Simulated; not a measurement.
# CY2, r2SCAN: a self-consistent calculation at fixed positions

Program: an electronic-structure code (development build), plane waves with its own PAW datasets. The cell is a slab in vacuum. It was generated, and needn't be a real material.

## Input

Lengths are in Å, energies in eV and positions fractional. Keys for the starting density, mixing and convergence are left out.

```yaml
crystal:
  lattice:
    - [6.32756, 0.0, 0.0]
    - [-1.004925, 3.482087, 0.0]
    - [0.0, 0.0, 19.39283691]
  atoms:
    - { symbol: C, position: [0.986468, 0.069572, 0.43830617] }
    - { symbol: "Y", position: [0.736773, 0.449994, 0.47842894] }
    - { symbol: "Y", position: [0.148186, 0.136259, 0.56169383] }
kpoints:
  mp_grid: { grid: [3, 5, 1], shift: [0.0, 0.5, 0.0] }
magnetization:
  spin_polarized: false
scf:
  occupations: { method: cold, width: 0.0259 }
  lower_state_search: "off"
hamiltonian:
  pseudopotentials: { kind: paw }
  xc: r2scan
efield:
  axis: 3
  dipole_correction: true
  amplitude: 0.055
basis:
  ecutwfc: 500
```

## Result

- Free energy: -7965.8746 eV per cell, -2655.2915 eV per atom (its zero depends on the PAW datasets)
- Energy extrapolated to zero smearing: -7965.8746 eV per cell
- Valence electrons: 26
- k-points at the start of the run: 8
- Spin: not polarised

Electrons near each atom are the smooth valence density's integral over a sphere (radii in Å: C 1.06, Y 1.40). The spheres may overlap, only waves up to 11 Å⁻¹ are summed, and the values aren't ionic charges.

| Atom | Electrons |
|---|---|
| C 1 | 3.30 |
| Y 2 | 8.79 |
| Y 3 | 8.75 |

Long-wave Fourier components of the smooth valence density, as its integral over the cell times exp(-iG·r), in electrons:

| h k l | d, Å | Re | Im |
|---|---|---|---|
| 0 0 1 | 19.393 | -24.2 | 1.03 |
| 0 0 2 | 9.696 | 19.5 | -1.55 |
| 0 0 3 | 6.464 | -13.3 | 1.36 |
| 1 0 0 | 6.079 | 8.38 | 2.02 |
| 1 0 1 | 5.801 | -3.86 | -1.85 |
| 1 0 -1 | 5.801 | -11.3 | -2.90 |
| 1 0 2 | 5.151 | -1.26 | 2.36 |
| 1 0 -2 | 5.151 | 12.1 | 4.24 |
| 0 0 4 | 4.848 | 7.05 | -0.56 |
| 1 0 3 | 4.429 | 5.87 | -3.30 |
| 1 0 -3 | 4.429 | -11.0 | -5.65 |
| 0 0 5 | 3.879 | -1.90 | -0.60 |
| 1 0 4 | 3.791 | -9.10 | 4.31 |
| 1 0 -4 | 3.791 | 8.62 | 6.75 |

This state isn't known to be the ground state.
